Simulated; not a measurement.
# Cl4As4Ca2, PBE: a self-consistent calculation at fixed positions

Program: an electronic-structure code (development build), plane waves with its own PAW datasets. The cell is a known structure type with other elements put in, at an estimated volume. It was generated, and needn't be a real material.

## Input

Lengths are in Å, energies in eV and positions fractional. Keys for the starting density, mixing and convergence are left out.

```yaml
crystal:
  lattice:
    - [4.212852, 0.0, 0.0]
    - [-2.106426, 3.648441, 0.0]
    - [0.0, 0.0, 18.002271]
  atoms:
    - { symbol: Cl, position: [0.33333, 0.66667, 0.17198] }
    - { symbol: Cl, position: [0.66667, 0.33333, 0.67198] }
    - { symbol: Cl, position: [0.33333, 0.66667, 0.32802] }
    - { symbol: Cl, position: [0.66667, 0.33333, 0.82802] }
    - { symbol: As, position: [0.33333, 0.66667, 0.60362] }
    - { symbol: As, position: [0.66667, 0.33333, 0.10362] }
    - { symbol: As, position: [0.33333, 0.66667, 0.89638] }
    - { symbol: As, position: [0.66667, 0.33333, 0.39638] }
    - { symbol: Ca, position: [0.0, 0.0, 0.0] }
    - { symbol: Ca, position: [0.0, 0.0, 0.5] }
kpoints:
  mp_grid: { grid: [5, 5, 1], shift: [0.0, 0.0, 0.5] }
magnetization:
  spin_polarized: false
scf:
  occupations: { method: gaussian, width: 0.0172 }
  lower_state_search: "off"
hamiltonian:
  pseudopotentials: { kind: paw }
  xc: pbe
basis:
  ecutwfc: 420
```

## Result

- Free energy: -27373.4870 eV per cell, -2737.3487 eV per atom (its zero depends on the PAW datasets)
- Energy extrapolated to zero smearing: -27373.4841 eV per cell
- Valence electrons: 108
- k-points at the start of the run: 5
- Spin: not polarised

Electrons near each atom are the smooth valence density's integral over a sphere (radii in Å: Cl 1.28, As 1.40, Ca 1.40). The spheres may overlap, only waves up to 11 Å⁻¹ are summed, and the values aren't ionic charges.

| Atom | Electrons |
|---|---|
| Cl 1 | 6.06 |
| Cl 2 | 6.06 |
| Cl 3 | 6.06 |
| Cl 4 | 6.06 |
| As 5 | 13.72 |
| As 6 | 13.72 |
| As 7 | 13.72 |
| As 8 | 13.72 |
| Ca 9 | 8.46 |
| Ca 10 | 8.46 |

Long-wave Fourier components of the smooth valence density, as its integral over the cell times exp(-iG·r), in electrons:

| h k l | d, Å | Re | Im |
|---|---|---|---|
| 0 0 2 | 9.001 | 18.8 | 0.00 |
| 0 0 4 | 4.501 | -35.0 | 0.00 |
| 1 0 0 | 3.648 | -18.2 | 0.00 |
| 1 -1 0 | 3.648 | -18.2 | 0.00 |
| 0 1 0 | 3.648 | -18.2 | 0.00 |
| 1 0 1 | 3.576 | 10.2 | 0.00 |
| 1 0 -1 | 3.576 | -10.2 | 0.00 |
| 1 -1 1 | 3.576 | -10.2 | 0.00 |
| 1 -1 -1 | 3.576 | 10.2 | 0.00 |
| 0 1 1 | 3.576 | -10.2 | 0.00 |
| 0 1 -1 | 3.576 | 10.2 | 0.00 |
| 1 0 2 | 3.381 | 10.9 | 0.00 |
| 1 0 -2 | 3.381 | 10.9 | 0.00 |
| 1 -1 2 | 3.381 | 10.9 | 0.00 |

This state isn't known to be the ground state.
